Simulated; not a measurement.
# Sm6Ge2O6, PBE: a self-consistent calculation at fixed positions

Program: an electronic-structure code (development build), plane waves with its own PAW datasets. The cell is a known structure type with other elements put in, then strained and with its atoms displaced. It was generated, and needn't be a real material.

## Input

Lengths are in Å, energies in eV and positions fractional. Keys for the starting density, mixing and convergence are left out.

```yaml
crystal:
  lattice:
    - [-0.027836, 3.866098, -0.002798]
    - [6.379412, -1.980023, -0.116354]
    - [-0.796514, 1.947624, -10.182453]
  atoms:
    - { symbol: Sm, position: [0.112594, 0.784499, 0.532946] }
    - { symbol: Sm, position: [0.876226, 0.193727, 0.429536] }
    - { symbol: Sm, position: [0.316766, 0.87389, 0.218891] }
    - { symbol: Sm, position: [0.705656, 0.10402, 0.800605] }
    - { symbol: Sm, position: [0.805869, 0.622238, 0.933492] }
    - { symbol: Sm, position: [0.114273, 0.366396, 0.105797] }
    - { symbol: Ge, position: [0.320842, 0.435626, 0.691925] }
    - { symbol: Ge, position: [0.700134, 0.547808, 0.3325] }
    - { symbol: O, position: [0.281511, 0.041871, 0.39668] }
    - { symbol: O, position: [0.6529, 0.953089, 0.594514] }
    - { symbol: O, position: [0.310737, 0.662549, 0.000458] }
    - { symbol: O, position: [0.639219, 0.300244, 0.983638] }
    - { symbol: O, position: [0.921936, 0.071148, 0.177688] }
    - { symbol: O, position: [0.005379, 0.908495, 0.810491] }
kpoints:
  mp_grid: { grid: [5, 3, 2], shift: [0.0, 0.0, 0.0] }
magnetization:
  spin_polarized: false
scf:
  occupations: { method: fermi_dirac }
  lower_state_search: "off"
hamiltonian:
  pseudopotentials: { kind: paw }
  xc: pbe
basis:
  ecutwfc: 420
```

## Result

- Free energy: -61452.9605 eV per cell, -4389.4972 eV per atom (its zero depends on the PAW datasets)
- Energy extrapolated to zero smearing: -61451.0324 eV per cell
- Valence electrons: 160
- k-points at the start of the run: 16
- Spin: not polarised

Electrons near each atom are the smooth valence density's integral over a sphere (radii in Å: Sm 1.40, Ge 1.40, O 0.95). The spheres may overlap, only waves up to 11 Å⁻¹ are summed, and the values aren't ionic charges.

| Atom | Electrons |
|---|---|
| Sm 1 | 13.83 |
| Sm 2 | 13.92 |
| Sm 3 | 13.96 |
| Sm 4 | 14.00 |
| Sm 5 | 14.25 |
| Sm 6 | 14.06 |
| Ge 7 | 12.74 |
| Ge 8 | 12.98 |
| O 9 | 5.85 |
| O 10 | 5.69 |
| O 11 | 5.82 |
| O 12 | 5.75 |
| O 13 | 5.70 |
| O 14 | 5.69 |

Long-wave Fourier components of the smooth valence density, as its integral over the cell times exp(-iG·r), in electrons:

| h k l | d, Å | Re | Im |
|---|---|---|---|
| 0 0 1 | 10.194 | 0.27 | -5.56 |
| 0 1 0 | 6.355 | 1.12 | 0.29 |
| 0 1 -1 | 5.540 | -17.3 | -2.34 |
| 0 1 1 | 5.258 | -15.6 | -1.98 |
| 0 0 2 | 5.097 | 0.76 | 7.59 |
| 0 1 -2 | 4.094 | -10.6 | 3.01 |
| 0 1 2 | 3.868 | -10.6 | 7.42 |
| 1 -1 1 | 3.666 | -6.53 | 9.66 |
| 1 -1 0 | 3.641 | -8.35 | 2.64 |
| 1 0 0 | 3.635 | 11.9 | 5.15 |
| 1 0 1 | 3.615 | -8.88 | -1.75 |
| 0 0 3 | 3.398 | -1.78 | -4.90 |
| 1 -1 2 | 3.285 | 18.5 | -5.81 |
| 1 0 -1 | 3.259 | 5.39 | 8.59 |

This state isn't known to be the ground state.
